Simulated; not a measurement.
# Ag5Ba2LaS6, r2SCAN: a self-consistent calculation at fixed positions

Program: an electronic-structure code (development build), plane waves with its own PAW datasets. The cell is a crystal's, with a point defect. It was generated, and needn't be a real material. It carries a charge of +1 e.

## Input

Lengths are in Å, energies in eV and positions fractional. Keys for the starting density, mixing and convergence are left out.

```yaml
crystal:
  lattice:
    - [-0.033238, 4.299208, 0.02775]
    - [6.803243, -2.204263, 0.161396]
    - [0.635934, -0.080708, -11.368409]
  atoms:
    - { symbol: Ag, position: [0.998419, 0.038081, 0.716426] }
    - { symbol: Ag, position: [0.995727, 0.975782, 0.257931] }
    - { symbol: Ag, position: [0.008952, 0.985626, 0.000309] }
    - { symbol: Ba, position: [0.24871, 0.542673, 0.286971] }
    - { symbol: Ba, position: [0.745308, 0.436409, 0.670409] }
    - { symbol: La, position: [0.535842, 0.024674, 0.502863] }
    - { symbol: S, position: [0.121266, 0.290228, 0.861466] }
    - { symbol: S, position: [0.873242, 0.705986, 0.134354] }
    - { symbol: S, position: [0.152224, 0.278497, 0.541798] }
    - { symbol: S, position: [0.867786, 0.74738, 0.486335] }
    - { symbol: S, position: [0.365112, 0.741499, 0.978287] }
    - { symbol: Ag, position: [0.659257, 0.2909, 0.029298] }
    - { symbol: Ag, position: [0.442902, 0.864909, 0.752662] }
    - { symbol: S, position: [0.565731, 0.164262, 0.256752] }
kpoints:
  mp_grid: { grid: [5, 3, 2], shift: [0.5, 0.0, 0.0] }
magnetization:
  spin_polarized: false
scf:
  occupations: { method: fermi_dirac }
  lower_state_search: "off"
hamiltonian:
  pseudopotentials: { kind: paw }
  xc: r2scan
total_charge: 1
basis:
  ecutwfc: 500
```

## Result

- Free energy: -61667.9538 eV per cell, -4404.8538 eV per atom (its zero depends on the PAW datasets)
- Energy extrapolated to zero smearing: -61667.8560 eV per cell
- Valence electrons: 161
- k-points at the start of the run: 16
- Spin: not polarised

Electrons near each atom are the smooth valence density's integral over a sphere (radii in Å: Ag 1.40, Ba 1.40, La 1.40, S 1.32). The spheres may overlap, only waves up to 11 Å⁻¹ are summed, and the values aren't ionic charges.

| Atom | Electrons |
|---|---|
| Ag 1 | 18.33 |
| Ag 2 | 18.17 |
| Ag 3 | 18.01 |
| Ba 4 | 7.34 |
| Ba 5 | 7.43 |
| La 6 | 8.22 |
| S 7 | 5.26 |
| S 8 | 5.37 |
| S 9 | 5.54 |
| S 10 | 5.33 |
| S 11 | 5.00 |
| Ag 12 | 17.81 |
| Ag 13 | 18.19 |
| S 14 | 5.33 |

Long-wave Fourier components of the smooth valence density, as the integral over the cell of the density times exp(-iG·r), in electrons:

| h k l | d, Å | Re | Im |
|---|---|---|---|
| 0 0 1 | 11.380 | 17.1 | 10.1 |
| 0 1 0 | 6.785 | 51.0 | -5.32 |
| 0 1 1 | 5.906 | 3.31 | 2.97 |
| 0 1 -1 | 5.753 | 5.16 | -16.2 |
| 0 0 2 | 5.690 | -11.1 | -13.7 |
| 0 1 2 | 4.426 | -21.8 | -16.7 |
| 0 1 -2 | 4.297 | -10.5 | -15.3 |
| 1 -1 0 | 4.116 | 15.0 | -3.22 |
| 1 0 0 | 4.080 | 21.2 | 6.97 |
| 1 -1 -1 | 3.898 | 16.1 | -0.98 |
| 1 0 -1 | 3.845 | -0.44 | 15.5 |
| 1 -1 1 | 3.844 | -11.7 | -19.0 |
| 1 0 1 | 3.836 | 10.1 | -3.14 |
| 0 0 3 | 3.793 | 30.7 | -9.28 |

This state isn't known to be the ground state.
